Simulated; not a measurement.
# Li2Ti3O8, r2SCAN +U: a self-consistent calculation at fixed positions

Program: an electronic-structure code (development build), plane waves with its own PAW datasets. The cell is a crystal's, with a point defect. It was generated, and needn't be a real material.

## Input

Lengths are in Å, energies in eV and positions fractional. Keys for the starting density, mixing and convergence are left out.

```yaml
crystal:
  lattice:
    - [-0.047358, 4.299862, 4.241551]
    - [4.38161, -0.056276, 4.250469]
    - [4.297159, 4.22433, 0.028175]
  atoms:
    - { symbol: Li, position: [0.009467, 0.993532, 0.993111] }
    - { symbol: Li, position: [0.249053, 0.247743, 0.24428] }
    - { symbol: Ti, position: [0.13452, 0.62124, 0.6272] }
    - { symbol: Ti, position: [0.626583, 0.622281, 0.114062] }
    - { symbol: Ti, position: [0.61973, 0.135757, 0.634822] }
    - { symbol: O, position: [0.383361, 0.397121, 0.387903] }
    - { symbol: O, position: [0.42714, 0.845335, 0.862314] }
    - { symbol: O, position: [0.403777, 0.390251, 0.824703] }
    - { symbol: O, position: [0.855906, 0.417071, 0.869553] }
    - { symbol: O, position: [0.819328, 0.383657, 0.395515] }
    - { symbol: O, position: [0.871625, 0.858579, 0.857971] }
    - { symbol: O, position: [0.398229, 0.81046, 0.403602] }
    - { symbol: O, position: [0.859418, 0.857198, 0.418909] }
kpoints:
  mp_grid: { grid: [4, 4, 4], shift: [0.0, 0.0, 0.0] }
magnetization:
  spin_polarized: false
scf:
  occupations: { method: fermi_dirac }
  lower_state_search: "off"
hamiltonian:
  pseudopotentials: { kind: paw }
  xc: r2scan
  hubbard:
    projectors: all-electron-ortho-atomic
    sites: [{ species: Ti, l: d, u: 4.94, j: 0.9 }]
basis:
  ecutwfc: 500
```

## Result

- Free energy: -12473.1770 eV per cell, -959.4752 eV per atom (its zero depends on the PAW datasets)
- Energy extrapolated to zero smearing: -12473.0322 eV per cell
- Valence electrons: 90
- k-points at the start of the run: 36
- Spin: not polarised

Electrons near each atom are the smooth valence density's integral over a sphere (radii in Å: Li 1.40, Ti 1.40, O 0.95). The spheres may overlap, only waves up to 11 Å⁻¹ are summed, and the values aren't ionic charges.

| Atom | Electrons |
|---|---|
| Li 1 | 3.02 |
| Li 2 | 2.86 |
| Ti 3 | 11.38 |
| Ti 4 | 11.50 |
| Ti 5 | 11.39 |
| O 6 | 5.77 |
| O 7 | 5.63 |
| O 8 | 5.64 |
| O 9 | 5.62 |
| O 10 | 5.65 |
| O 11 | 5.77 |
| O 12 | 5.61 |
| O 13 | 5.52 |

Eigenvalues of the Hubbard occupation matrices (for one spin):

- Ti 3 3d: 0.12 0.13 0.16 0.29 0.31
- Ti 4 3d: 0.13 0.13 0.16 0.29 0.30
- Ti 5 3d: 0.12 0.13 0.17 0.29 0.31

Long-wave Fourier components of the smooth valence density, as its integral over the cell times exp(-iG·r), in electrons:

| h k l | d, Å | Re | Im |
|---|---|---|---|
| 0 1 0 | 5.014 | -10.5 | 8.77 |
| 1 0 0 | 5.001 | -9.86 | 8.71 |
| 1 1 1 | 4.930 | -22.0 | -20.8 |
| 0 0 1 | 4.887 | -7.86 | 10.0 |
| 0 1 1 | 4.361 | 0.37 | 8.79 |
| 1 0 1 | 4.289 | 0.43 | 8.60 |
| 1 1 0 | 4.232 | 2.80 | 8.65 |
| 1 -1 0 | 3.106 | -1.40 | 0.17 |
| 1 2 1 | 3.050 | 12.3 | 2.84 |
| 1 0 -1 | 3.024 | -1.57 | 1.84 |
| 2 1 1 | 3.019 | 12.0 | -0.08 |
| 1 1 2 | 3.012 | 11.8 | -2.88 |
| 0 1 -1 | 3.005 | -1.57 | 0.13 |
| 0 2 1 | 2.646 | 5.82 | 3.92 |

This state isn't known to be the ground state.
